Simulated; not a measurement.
# SrGa4, a composed functional: a self-consistent calculation at fixed positions

Program: an electronic-structure code (development build), plane waves with its own PAW datasets. The cell is a slab in vacuum. It was generated, and needn't be a real material.

## Input

Lengths are in Å, energies in eV and positions fractional. Keys for the starting density, mixing and convergence are left out.

```yaml
crystal:
  lattice:
    - [9.98646, 0.0, 0.0]
    - [-1.027553, -5.97379, 0.0]
    - [0.0, 0.0, 8.775369]
  atoms:
    - { symbol: Sr, position: [0.811732, 0.093744, 0.095088] }
    - { symbol: Ga, position: [0.140149, 0.356908, 0.137207] }
    - { symbol: Ga, position: [0.495547, 0.813164, 0.0736] }
    - { symbol: Ga, position: [0.659019, 0.528389, 0.044958] }
    - { symbol: Ga, position: [0.954683, 0.633997, 0.156516] }
kpoints:
  mp_grid: { grid: [2, 3, 1], shift: [0.5, 0.0, 0.0] }
magnetization:
  spin_polarized: false
scf:
  occupations: { method: fermi_dirac }
  lower_state_search: "off"
hamiltonian:
  pseudopotentials: { kind: paw }
  xc: { exchange: { slater: 0.69, rpbe: 0.31 }, correlation: lyp }
basis:
  ecutwfc: 420
```

## Result

- Free energy: -18276.1235 eV per cell, -3655.2247 eV per atom (its zero depends on the PAW datasets)
- Energy extrapolated to zero smearing: -18275.9842 eV per cell
- Valence electrons: 62
- k-points at the start of the run: 3
- Spin: not polarised

Electrons near each atom are the smooth valence density's integral over a sphere (radii in Å: Sr 1.40, Ga 1.40). The spheres may overlap, only waves up to 11 Å⁻¹ are summed, and the values aren't ionic charges.

| Atom | Electrons |
|---|---|
| Sr 1 | 7.94 |
| Ga 2 | 11.59 |
| Ga 3 | 11.66 |
| Ga 4 | 11.76 |
| Ga 5 | 11.72 |

Long-wave Fourier components of the smooth valence density, as its integral over the cell times exp(-iG·r), in electrons:

| h k l | d, Å | Re | Im |
|---|---|---|---|
| 1 0 0 | 9.842 | 4.04 | 12.3 |
| 0 0 1 | 8.775 | 45.0 | -33.5 |
| 1 0 1 | 6.550 | -0.36 | 1.51 |
| 1 0 -1 | 6.550 | -5.72 | 21.2 |
| 0 1 0 | 5.974 | -15.7 | 8.20 |
| 1 -1 0 | 5.540 | -0.89 | 9.76 |
| 0 1 1 | 4.938 | -7.21 | 16.0 |
| 0 1 -1 | 4.938 | -13.8 | -2.48 |
| 2 0 0 | 4.921 | 8.74 | -9.48 |
| 1 1 0 | 4.761 | -14.5 | -11.0 |
| 1 -1 1 | 4.685 | 6.61 | 10.9 |
| 1 -1 -1 | 4.685 | -4.86 | 5.19 |
| 0 0 2 | 4.388 | 12.2 | -41.0 |
| 2 0 1 | 4.292 | 2.10 | -15.5 |

This state isn't known to be the ground state.
